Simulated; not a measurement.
# NaI4, PBEsol: a self-consistent calculation at fixed positions

Program: an electronic-structure code (development build), plane waves with its own PAW datasets. The system is an isolated atom, molecule or cluster in a periodic box.

## Input

Lengths are in Å, energies in eV and positions fractional. Keys for the starting density, mixing and convergence are left out.

```yaml
crystal:
  lattice:
    - [15.72536, 0.0, 0.0]
    - [0.0, 15.947274, 0.0]
    - [0.0, 0.0, 15.81971]
  atoms:
    - { symbol: Na, position: [0.501025598, 0.503508366, 0.499284423] }
    - { symbol: I, position: [0.372611578, 0.587455629, 0.593083594] }
    - { symbol: I, position: [0.494119567, 0.632573507, 0.370389296] }
    - { symbol: I, position: [0.627388422, 0.411385077, 0.400383569] }
    - { symbol: I, position: [0.50208778, 0.367426493, 0.629610704] }
kpoints:
  mp_grid: { grid: [1, 1, 1], shift: [0.0, 0.0, 0.0] }
magnetization:
  spin_polarized: true
scf:
  occupations: { method: fermi_dirac, width: 0.0884 }
hamiltonian:
  pseudopotentials: { kind: paw }
  xc: pbesol
basis:
  ecutwfc: 420
```

## Result

- Free energy: -31203.6094 eV per cell, -6240.7219 eV per atom (its zero depends on the PAW datasets)
- Energy extrapolated to zero smearing: -31203.4602 eV per cell
- Valence electrons: 77
- k-points at the start of the run: 1
- Spin: collinear
- Total spin moment of the cell: about 2.9 μB

Electrons near each atom are the smooth valence density's integral over a sphere (radii in Å: Na 1.40, I 1.40). The spheres may overlap, only waves up to 11 Å⁻¹ are summed, and the values aren't ionic charges. The spin moments are the program's own, from other spheres that don't overlap.

| Atom | Electrons | Spin moment, μB |
|---|---|---|
| Na 1 | 8.33 | 0.00 |
| I 2 | 14.96 | 0.43 |
| I 3 | 14.95 | 0.46 |
| I 4 | 14.95 | 0.46 |
| I 5 | 14.94 | 0.49 |

Long-wave Fourier components of the smooth valence density, as its integral over the cell times exp(-iG·r), in electrons:

| h k l | d, Å | Re | Im |
|---|---|---|---|
| 0 1 0 | 15.947 | -59.5 | 0.09 |
| 0 0 1 | 15.820 | -58.9 | -0.61 |
| 1 0 0 | 15.725 | -65.2 | -0.34 |
| 0 1 1 | 11.231 | 54.2 | 0.17 |
| 0 1 -1 | 11.231 | 38.6 | -0.78 |
| 1 1 0 | 11.197 | 62.6 | 0.14 |
| 1 -1 0 | 11.197 | 36.9 | 0.36 |
| 1 0 1 | 11.153 | 62.2 | 0.90 |
| 1 0 -1 | 11.153 | 36.8 | 0.07 |
| 1 1 1 | 9.139 | -70.1 | -0.90 |
| 1 1 -1 | 9.139 | -27.8 | 0.65 |
| 1 -1 1 | 9.139 | -28.6 | -0.53 |
| 1 -1 -1 | 9.139 | -28.2 | -0.77 |
| 0 2 0 | 7.974 | 19.4 | -0.26 |

This state isn't known to be the ground state.
